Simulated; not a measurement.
# Tb3Mn3SiGa2, r2SCAN: a self-consistent calculation at fixed positions

Program: an electronic-structure code (development build), plane waves with its own PAW datasets. The cell is strained, with displaced atoms. It was generated, and needn't be a real material.

## Input

Lengths are in Å, energies in eV and positions fractional. Keys for the starting density, mixing and convergence are left out.

```yaml
crystal:
  lattice:
    - [6.952157, -0.033573, 0.036636]
    - [-3.505153, 6.150247, 0.010675]
    - [0.022401, 0.02047, 4.307459]
  atoms:
    - { symbol: Tb, position: [0.551226, 0.956886, 0.526602] }
    - { symbol: Tb, position: [0.437167, 0.416761, 0.531406] }
    - { symbol: Tb, position: [0.999048, 0.562424, 0.491995] }
    - { symbol: Mn, position: [0.253697, 0.999514, 0.011568] }
    - { symbol: Mn, position: [0.77733, 0.770006, 0.013082] }
    - { symbol: Mn, position: [0.006183, 0.25442, 0.96951] }
    - { symbol: Si, position: [0.024911, 0.00361, 0.47494] }
    - { symbol: Ga, position: [0.320372, 0.657279, 0.021964] }
    - { symbol: Ga, position: [0.682156, 0.319842, 0.01798] }
kpoints:
  mp_grid: { grid: [3, 3, 4], shift: [0.5, 0.5, 0.0] }
magnetization:
  spin_polarized: false
scf:
  occupations: { method: fermi_dirac }
  lower_state_search: standard
hamiltonian:
  pseudopotentials: { kind: paw }
  xc: r2scan
basis:
  ecutwfc: 500
```

## Result

- Free energy: -49782.7738 eV per cell, -5531.4193 eV per atom (its zero depends on the PAW datasets)
- Energy extrapolated to zero smearing: -49782.4301 eV per cell
- Valence electrons: 132
- k-points at the start of the run: 19
- Spin: not polarised

Electrons near each atom are the smooth valence density's integral over a sphere (radii in Å: Tb 1.40, Mn 1.40, Si 1.40, Ga 1.40). The spheres may overlap, only waves up to 11 Å⁻¹ are summed, and the values aren't ionic charges.

| Atom | Electrons |
|---|---|
| Tb 1 | 16.80 |
| Tb 2 | 16.81 |
| Tb 3 | 16.83 |
| Mn 4 | 14.27 |
| Mn 5 | 14.14 |
| Mn 6 | 14.27 |
| Si 7 | 3.20 |
| Ga 8 | 12.30 |
| Ga 9 | 12.24 |

Long-wave Fourier components of the smooth valence density, as its integral over the cell times exp(-iG·r), in electrons:

| h k l | d, Å | Re | Im |
|---|---|---|---|
| 0 1 0 | 6.133 | -7.16 | 1.52 |
| 1 -1 0 | 6.073 | -9.90 | 0.80 |
| 1 0 0 | 6.023 | -5.64 | -2.16 |
| 0 0 1 | 4.307 | 13.3 | 1.91 |
| 0 1 1 | 3.541 | 16.1 | -2.17 |
| 1 -2 0 | 3.539 | 0.62 | 0.77 |
| 1 0 1 | 3.527 | 14.1 | -1.73 |
| 1 -1 1 | 3.521 | 4.02 | 1.52 |
| 1 1 0 | 3.510 | -7.75 | -2.61 |
| 0 1 -1 | 3.509 | 7.71 | -2.99 |
| 1 -1 -1 | 3.506 | 11.8 | -1.71 |
| 1 0 -1 | 3.481 | 13.6 | 2.70 |
| 2 -1 0 | 3.476 | -3.97 | 2.17 |
| 0 2 0 | 3.067 | 5.65 | 9.84 |

This state isn't known to be the ground state.
